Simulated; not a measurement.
# Pb8Cd4Sn2, r2SCAN: a self-consistent calculation at fixed positions

Program: an electronic-structure code (development build), plane waves with its own PAW datasets. The cell is a slab in vacuum. It was generated, and needn't be a real material.

## Input

Lengths are in Å, energies in eV and positions fractional. Keys for the starting density, mixing and convergence are left out.

```yaml
crystal:
  lattice:
    - [13.849512, 0.0, 0.0]
    - [0.136065, -4.163582, 0.0]
    - [0.0, 0.0, 22.54021052]
  atoms:
    - { symbol: Pb, position: [0.772486, 0.986568, 0.45684338] }
    - { symbol: Pb, position: [0.544776, 0.000899, 0.62289616] }
    - { symbol: Pb, position: [0.985113, 0.997494, 0.56175142] }
    - { symbol: Pb, position: [0.335424, 0.999219, 0.5254286] }
    - { symbol: Cd, position: [0.696626, 0.48961, 0.37710384] }
    - { symbol: Cd, position: [0.388339, 0.492235, 0.44649006] }
    - { symbol: Cd, position: [0.917374, 0.492987, 0.47543697] }
    - { symbol: Cd, position: [0.395982, 0.523025, 0.6156104] }
    - { symbol: Sn, position: [0.148529, 0.028266, 0.54319926] }
    - { symbol: Sn, position: [0.653352, 0.002451, 0.54238242] }
    - { symbol: Pb, position: [0.17354, 0.520463, 0.61353449] }
    - { symbol: Pb, position: [0.13995, 0.502255, 0.4745982] }
    - { symbol: Pb, position: [0.74254, 0.487795, 0.58464545] }
    - { symbol: Pb, position: [0.564573, 0.509418, 0.50462388] }
kpoints:
  mp_grid: { grid: [2, 4, 1], shift: [0.5, 0.0, 0.0] }
magnetization:
  spin_polarized: false
scf:
  occupations: { method: fermi_dirac }
  lower_state_search: "off"
hamiltonian:
  pseudopotentials: { kind: paw }
  xc: r2scan
efield:
  axis: 3
  dipole_correction: true
basis:
  ecutwfc: 500
```

## Result

- Free energy: -140500.4748 eV per cell, -10035.7482 eV per atom (its zero depends on the PAW datasets)
- Energy extrapolated to zero smearing: -140500.3739 eV per cell
- Valence electrons: 220
- k-points at the start of the run: 4
- Spin: not polarised

Electrons near each atom are the smooth valence density's integral over a sphere (radii in Å: Pb 1.40, Cd 1.40, Sn 1.40). The spheres may overlap, only waves up to 11 Å⁻¹ are summed, and the values aren't ionic charges.

| Atom | Electrons |
|---|---|
| Pb 1 | 12.24 |
| Pb 2 | 12.28 |
| Pb 3 | 12.30 |
| Pb 4 | 12.22 |
| Cd 5 | 18.65 |
| Cd 6 | 18.76 |
| Cd 7 | 18.77 |
| Cd 8 | 18.76 |
| Sn 9 | 13.17 |
| Sn 10 | 13.18 |
| Pb 11 | 12.21 |
| Pb 12 | 12.26 |
| Pb 13 | 12.24 |
| Pb 14 | 12.37 |

Long-wave Fourier components of the smooth valence density, as its integral over the cell times exp(-iG·r), in electrons:

| h k l | d, Å | Re | Im |
|---|---|---|---|
| 0 0 1 | 22.540 | -193 | 24.7 |
| 1 0 0 | 13.842 | -22.3 | 7.11 |
| 1 0 1 | 11.796 | 34.1 | -11.9 |
| 1 0 -1 | 11.796 | -4.78 | 1.74 |
| 0 0 2 | 11.270 | 127 | -36.8 |
| 1 0 2 | 8.740 | -23.4 | 9.09 |
| 1 0 -2 | 8.740 | 30.1 | -8.35 |
| 0 0 3 | 7.513 | -53.2 | 31.3 |
| 2 0 0 | 6.921 | -13.3 | -5.30 |
| 2 0 1 | 6.616 | 13.4 | 14.9 |
| 2 0 -1 | 6.616 | 7.10 | -9.82 |
| 1 0 3 | 6.603 | -2.32 | -0.27 |
| 1 0 -3 | 6.603 | -38.3 | 8.50 |
| 2 0 2 | 5.898 | -11.8 | -12.8 |

This state isn't known to be the ground state.
